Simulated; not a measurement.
# CoF6Rb2Na, PBE: a self-consistent calculation at fixed positions

Program: an electronic-structure code (development build), plane waves with its own PAW datasets. The cell is a known structure type with other elements put in, at an estimated volume. It was generated, and needn't be a real material.

## Input

Lengths are in Å, energies in eV and positions fractional. Keys for the starting density, mixing and convergence are left out.

```yaml
crystal:
  lattice:
    - [0.0, 4.295352, 4.295352]
    - [4.295352, 0.0, 4.295352]
    - [4.295352, 4.295352, 0.0]
  atoms:
    - { symbol: Co, position: [0.0, 0.0, 0.0] }
    - { symbol: F, position: [0.7716, 0.2284, 0.2284] }
    - { symbol: F, position: [0.2284, 0.7716, 0.2284] }
    - { symbol: F, position: [0.2284, 0.7716, 0.7716] }
    - { symbol: F, position: [0.7716, 0.2284, 0.7716] }
    - { symbol: F, position: [0.2284, 0.2284, 0.7716] }
    - { symbol: F, position: [0.7716, 0.7716, 0.2284] }
    - { symbol: Rb, position: [0.25, 0.25, 0.25] }
    - { symbol: Rb, position: [0.75, 0.75, 0.75] }
    - { symbol: Na, position: [0.5, 0.5, 0.5] }
kpoints:
  mp_grid: { grid: [4, 4, 4], shift: [0.0, 0.0, 0.0] }
magnetization:
  spin_polarized: false
scf:
  occupations: { method: fermi_dirac }
  lower_state_search: "off"
hamiltonian:
  pseudopotentials: { kind: paw }
  xc: pbe
total_charge: 1
basis:
  ecutwfc: 420
```

## Result

- Free energy: -18008.2648 eV per cell, -1800.8265 eV per atom (its zero depends on the PAW datasets)
- Energy extrapolated to zero smearing: -18008.1327 eV per cell
- Valence electrons: 85
- k-points at the start of the run: 8
- Spin: not polarised

Electrons near each atom are the smooth valence density's integral over a sphere (radii in Å: Co 1.39, F 0.96, Rb 1.40, Na 1.40). The spheres may overlap, only waves up to 11 Å⁻¹ are summed, and the values aren't ionic charges.

| Atom | Electrons |
|---|---|
| Co 1 | 16.78 |
| F 2 | 6.61 |
| F 3 | 6.61 |
| F 4 | 6.61 |
| F 5 | 6.61 |
| F 6 | 6.61 |
| F 7 | 6.61 |
| Rb 8 | 7.47 |
| Rb 9 | 7.47 |
| Na 10 | 8.31 |

Long-wave Fourier components of the smooth valence density, as its integral over the cell times exp(-iG·r), in electrons:

| h k l | d, Å | Re | Im |
|---|---|---|---|
| 0 0 1 | 4.960 | 12.1 | 0.00 |
| 0 1 0 | 4.960 | 12.1 | 0.00 |
| 1 0 0 | 4.960 | 12.1 | 0.00 |
| 1 1 1 | 4.960 | 12.1 | 0.00 |
| 0 1 1 | 4.295 | 22.6 | 0.00 |
| 1 0 1 | 4.295 | 22.6 | 0.00 |
| 1 1 0 | 4.295 | 22.6 | 0.00 |
| 1 2 1 | 3.037 | 17.3 | 0.00 |
| 2 1 1 | 3.037 | 17.3 | 0.00 |
| 0 1 -1 | 3.037 | 17.3 | 0.00 |
| 1 0 -1 | 3.037 | 17.3 | 0.00 |
| 1 1 2 | 3.037 | 17.3 | 0.00 |
| 1 -1 0 | 3.037 | 17.3 | 0.00 |
| 0 1 2 | 2.590 | 3.81 | 0.00 |

This state isn't known to be the ground state.
